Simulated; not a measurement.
# Ca2Li2Se2, r2SCAN: a self-consistent calculation at fixed positions

Program: an electronic-structure code (development build), plane waves with its own PAW datasets. The cell is a known structure type with other elements put in, at an estimated volume. It was generated, and needn't be a real material.

## Input

Lengths are in Å, energies in eV and positions fractional. Keys for the starting density, mixing and convergence are left out.

```yaml
crystal:
  lattice:
    - [3.83753, 0.0, 0.0]
    - [0.0, 3.83753, 0.0]
    - [0.0, 0.0, 8.428238]
  atoms:
    - { symbol: Ca, position: [0.0, 0.5, 0.16] }
    - { symbol: Ca, position: [0.5, 0.0, 0.84] }
    - { symbol: Li, position: [0.0, 0.0, 0.0] }
    - { symbol: Li, position: [0.5, 0.5, 0.0] }
    - { symbol: Se, position: [0.0, 0.5, 0.675] }
    - { symbol: Se, position: [0.5, 0.0, 0.325] }
kpoints:
  mp_grid: { grid: [5, 5, 2], shift: [0.5, 0.5, 0.0] }
magnetization:
  spin_polarized: false
scf:
  occupations: { method: fermi_dirac, width: 0.0294 }
  lower_state_search: "off"
hamiltonian:
  pseudopotentials: { kind: paw }
  xc: r2scan
basis:
  ecutwfc: 500
```

## Result

- Free energy: -15007.6996 eV per cell, -2501.2833 eV per atom (its zero depends on the PAW datasets)
- Energy extrapolated to zero smearing: -15007.6848 eV per cell
- Valence electrons: 58
- k-points at the start of the run: 12
- Spin: not polarised

Electrons near each atom are the smooth valence density's integral over a sphere (radii in Å: Ca 1.40, Li 1.40, Se 1.40). The spheres may overlap, only waves up to 11 Å⁻¹ are summed, and the values aren't ionic charges.

| Atom | Electrons |
|---|---|
| Ca 1 | 8.65 |
| Ca 2 | 8.65 |
| Li 3 | 3.17 |
| Li 4 | 3.17 |
| Se 5 | 14.87 |
| Se 6 | 14.87 |

Long-wave Fourier components of the smooth valence density, as its integral over the cell times exp(-iG·r), in electrons:

| h k l | d, Å | Re | Im |
|---|---|---|---|
| 0 0 1 | 8.428 | 1.32 | 0.00 |
| 0 0 2 | 4.214 | -17.0 | 0.00 |
| 0 1 1 | 3.493 | 0.00 | -10.8 |
| 0 1 -1 | 3.493 | 0.00 | 10.8 |
| 1 0 1 | 3.493 | 0.00 | 10.8 |
| 1 0 -1 | 3.493 | 0.00 | -10.8 |
| 0 1 2 | 2.837 | 0.00 | 26.5 |
| 0 1 -2 | 2.837 | 0.00 | -26.5 |
| 1 0 2 | 2.837 | 0.00 | -26.5 |
| 1 0 -2 | 2.837 | 0.00 | 26.5 |
| 0 0 3 | 2.809 | 13.7 | 0.00 |
| 1 1 0 | 2.713 | -27.1 | 0.00 |
| 1 -1 0 | 2.713 | -27.1 | 0.00 |
| 1 1 1 | 2.583 | 6.67 | 0.00 |

This state isn't known to be the ground state.
